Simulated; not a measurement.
# Ni4Ti4As4, PBE: a self-consistent calculation at fixed positions

Program: an electronic-structure code (development build), plane waves with its own PAW datasets. The cell is a known structure type with other elements put in, then strained and with its atoms displaced. It was generated, and needn't be a real material.

## Input

Lengths are in Å, energies in eV and positions fractional. Keys for the starting density, mixing and convergence are left out.

```yaml
crystal:
  lattice:
    - [6.060046, 0.06614, 0.041004]
    - [0.039847, 3.645794, -0.032671]
    - [0.047827, -0.063253, 7.028444]
  atoms:
    - { symbol: Ni, position: [0.851227, 0.243712, 0.085568] }
    - { symbol: Ni, position: [0.652265, 0.722052, 0.57073] }
    - { symbol: Ni, position: [0.344014, 0.235299, 0.427293] }
    - { symbol: Ni, position: [0.151226, 0.721989, 0.93037] }
    - { symbol: Ti, position: [0.965261, 0.23341, 0.684204] }
    - { symbol: Ti, position: [0.510588, 0.746508, 0.186687] }
    - { symbol: Ti, position: [0.480547, 0.244925, 0.807274] }
    - { symbol: Ti, position: [0.021163, 0.732438, 0.316119] }
    - { symbol: As, position: [0.217654, 0.226814, 0.128579] }
    - { symbol: As, position: [0.243352, 0.752278, 0.630223] }
    - { symbol: As, position: [0.7447, 0.271098, 0.371023] }
    - { symbol: As, position: [0.751403, 0.765173, 0.878841] }
kpoints:
  mp_grid: { grid: [3, 5, 3], shift: [0.0, 0.5, 0.5] }
magnetization:
  spin_polarized: false
scf:
  occupations: { method: fermi_dirac }
  lower_state_search: "off"
hamiltonian:
  pseudopotentials: { kind: paw }
  xc: pbe
basis:
  ecutwfc: 420
```

## Result

- Free energy: -52789.8631 eV per cell, -4399.1553 eV per atom (its zero depends on the PAW datasets)
- Energy extrapolated to zero smearing: -52789.7241 eV per cell
- Valence electrons: 180
- k-points at the start of the run: 23
- Spin: not polarised

Electrons near each atom are the smooth valence density's integral over a sphere (radii in Å: Ni 1.38, Ti 1.40, As 1.40). The spheres may overlap, only waves up to 11 Å⁻¹ are summed, and the values aren't ionic charges.

| Atom | Electrons |
|---|---|
| Ni 1 | 18.43 |
| Ni 2 | 18.24 |
| Ni 3 | 18.17 |
| Ni 4 | 18.27 |
| Ti 5 | 11.19 |
| Ti 6 | 11.10 |
| Ti 7 | 11.13 |
| Ti 8 | 11.27 |
| As 9 | 14.87 |
| As 10 | 14.79 |
| As 11 | 14.98 |
| As 12 | 14.76 |

Long-wave Fourier components of the smooth valence density, as its integral over the cell times exp(-iG·r), in electrons:

| h k l | d, Å | Re | Im |
|---|---|---|---|
| 0 0 1 | 7.027 | -0.74 | -1.92 |
| 1 0 0 | 6.059 | 3.41 | 0.20 |
| 1 0 1 | 4.620 | 19.7 | -2.82 |
| 1 0 -1 | 4.557 | 19.8 | 1.63 |
| 0 1 0 | 3.645 | -1.82 | -0.22 |
| 0 0 2 | 3.514 | 10.1 | -1.84 |
| 0 1 -1 | 3.260 | 28.9 | 1.54 |
| 0 1 1 | 3.212 | -24.8 | 0.84 |
| 1 1 0 | 3.154 | 0.94 | -4.02 |
| 1 -1 0 | 3.093 | -1.28 | -0.80 |
| 1 0 2 | 3.058 | -1.34 | -3.98 |
| 2 0 0 | 3.029 | -29.7 | -3.47 |
| 1 0 -2 | 3.021 | 1.41 | 2.35 |
| 1 1 -1 | 2.887 | 14.2 | 2.89 |

This state isn't known to be the ground state.
